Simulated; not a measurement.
# Li4Mn8O16, PBEsol +U: a self-consistent calculation at fixed positions

Program: an electronic-structure code (development build), plane waves with its own PAW datasets. The cell is strained, with displaced atoms. It was generated, and needn't be a real material. It carries a charge of +2 e.

## Input

Lengths are in Å, energies in eV and positions fractional. Keys for the starting density, mixing and convergence are left out.

```yaml
crystal:
  lattice:
    - [-3.882684, 8.142395, 4.016581]
    - [4.244333, 0.138295, 4.10164]
    - [4.307225, 4.245766, 0.075404]
  atoms:
    - { symbol: Li, position: [0.002434, 0.032316, 0.981009] }
    - { symbol: Li, position: [0.508327, 0.509802, 0.990662] }
    - { symbol: Li, position: [0.134607, 0.372629, 0.24253] }
    - { symbol: Li, position: [0.625589, 0.871409, 0.248968] }
    - { symbol: Mn, position: [0.301849, 0.919822, 0.634804], spin: 4.5 }
    - { symbol: Mn, position: [0.821982, 0.432571, 0.60615], spin: 4.5 }
    - { symbol: Mn, position: [0.058378, 0.668449, 0.664405], spin: 4.5 }
    - { symbol: Mn, position: [0.584898, 0.198972, 0.624971], spin: 4.5 }
    - { symbol: Mn, position: [0.327067, 0.916587, 0.125892], spin: 4.5 }
    - { symbol: Mn, position: [0.802502, 0.43212, 0.149289], spin: 4.5 }
    - { symbol: Mn, position: [0.319343, 0.443396, 0.633369], spin: 4.5 }
    - { symbol: Mn, position: [0.815984, 0.954659, 0.60695], spin: 4.5 }
    - { symbol: O, position: [0.182803, 0.546971, 0.406335] }
    - { symbol: O, position: [0.678507, 0.0699, 0.40253] }
    - { symbol: O, position: [0.187873, 0.060287, 0.910399] }
    - { symbol: O, position: [0.708619, 0.5639, 0.85206] }
    - { symbol: O, position: [0.187428, 0.555988, 0.835876] }
    - { symbol: O, position: [0.697512, 0.074933, 0.818103] }
    - { symbol: O, position: [0.429971, 0.824995, 0.874671] }
    - { symbol: O, position: [0.939763, 0.343174, 0.845402] }
    - { symbol: O, position: [0.420869, 0.826049, 0.369181] }
    - { symbol: O, position: [0.914948, 0.304792, 0.407848] }
    - { symbol: O, position: [0.423908, 0.309776, 0.86685] }
    - { symbol: O, position: [0.936876, 0.79832, 0.834976] }
    - { symbol: O, position: [0.193842, 0.0709, 0.397889] }
    - { symbol: O, position: [0.690134, 0.524277, 0.402055] }
    - { symbol: O, position: [0.446889, 0.314315, 0.38961] }
    - { symbol: O, position: [0.925056, 0.767447, 0.444757] }
kpoints:
  mp_grid: { grid: [2, 4, 4], shift: [0.0, 0.0, 0.0] }
magnetization:
  spin_polarized: true
scf:
  occupations: { method: methfessel_paxton, width: 0.0697 }
hamiltonian:
  pseudopotentials: { kind: paw }
  xc: pbesol
  hubbard:
    projectors: all-electron-ortho-atomic
    sites: [{ species: Mn, l: d, u_eff: 1.7 }]
total_charge: 2
basis:
  ecutwfc: 420
```

## Result

- Free energy: -40751.4777 eV per cell, -1455.4099 eV per atom (its zero depends on the PAW datasets)
- Energy extrapolated to zero smearing: -40751.4777 eV per cell
- Valence electrons: 226
- k-points at the start of the run: 20
- Spin: collinear

Electrons near each atom are the smooth valence density's integral over a sphere (radii in Å: Li 1.40, Mn 1.40, O 0.95). The spheres may overlap, only waves up to 11 Å⁻¹ are summed, and the values aren't ionic charges. The spin moments are the program's own, from other spheres that don't overlap.

| Atom | Electrons | Spin moment, μB |
|---|---|---|
| Li 1 | 4.08 | 0.00 |
| Li 2 | 3.94 | 0.00 |
| Li 3 | 4.11 | 0.00 |
| Li 4 | 3.46 | 0.01 |
| Mn 5 | 14.84 | 3.07 |
| Mn 6 | 15.86 | 2.53 |
| Mn 7 | 15.90 | 2.44 |
| Mn 8 | 15.99 | 2.43 |
| Mn 9 | 15.15 | 2.68 |
| Mn 10 | 14.94 | 3.30 |
| Mn 11 | 15.28 | 2.62 |
| Mn 12 | 15.61 | 2.66 |
| O 13 | 5.54 | -0.09 |
| O 14 | 5.66 | 0.01 |
| O 15 | 5.55 | -0.10 |
| O 16 | 5.60 | -0.11 |
| O 17 | 5.77 | 0.02 |
| O 18 | 5.80 | 0.04 |
| O 19 | 5.62 | -0.06 |
| O 20 | 5.68 | 0.02 |
| O 21 | 5.71 | 0.00 |
| O 22 | 5.78 | 0.04 |
| O 23 | 5.63 | -0.02 |
| O 24 | 5.70 | -0.01 |
| O 25 | 5.59 | -0.07 |
| O 26 | 5.79 | 0.09 |
| O 27 | 5.52 | -0.11 |
| O 28 | 5.68 | -0.03 |

Long-wave Fourier components of the smooth valence density, as the integral over the cell of the density times exp(-iG·r), in electrons:

| h k l | d, Å | Re | Im |
|---|---|---|---|
| 1 0 0 | 9.255 | 0.99 | 2.73 |
| 0 1 1 | 5.145 | -0.26 | 2.77 |
| 1 0 1 | 5.022 | -1.67 | -1.93 |
| 1 1 1 | 4.902 | -42.2 | -31.5 |
| 0 1 0 | 4.900 | -5.79 | -2.42 |
| 0 0 1 | 4.783 | -39.5 | 39.5 |
| 1 -1 0 | 4.692 | -39.6 | -29.5 |
| 2 0 0 | 4.628 | -35.4 | 33.4 |
| 1 -1 -1 | 4.179 | 4.43 | 0.73 |
| 2 0 1 | 4.119 | 7.46 | -0.12 |
| 1 1 0 | 4.041 | 3.79 | -1.30 |
| 2 1 1 | 3.812 | 5.57 | -2.02 |
| 1 0 -1 | 3.750 | -4.20 | -15.4 |
| 2 -1 0 | 3.713 | 4.44 | -3.60 |

A later search on this cell and these settings reached a state 15 meV per atom lower, so the state above isn't the ground state.
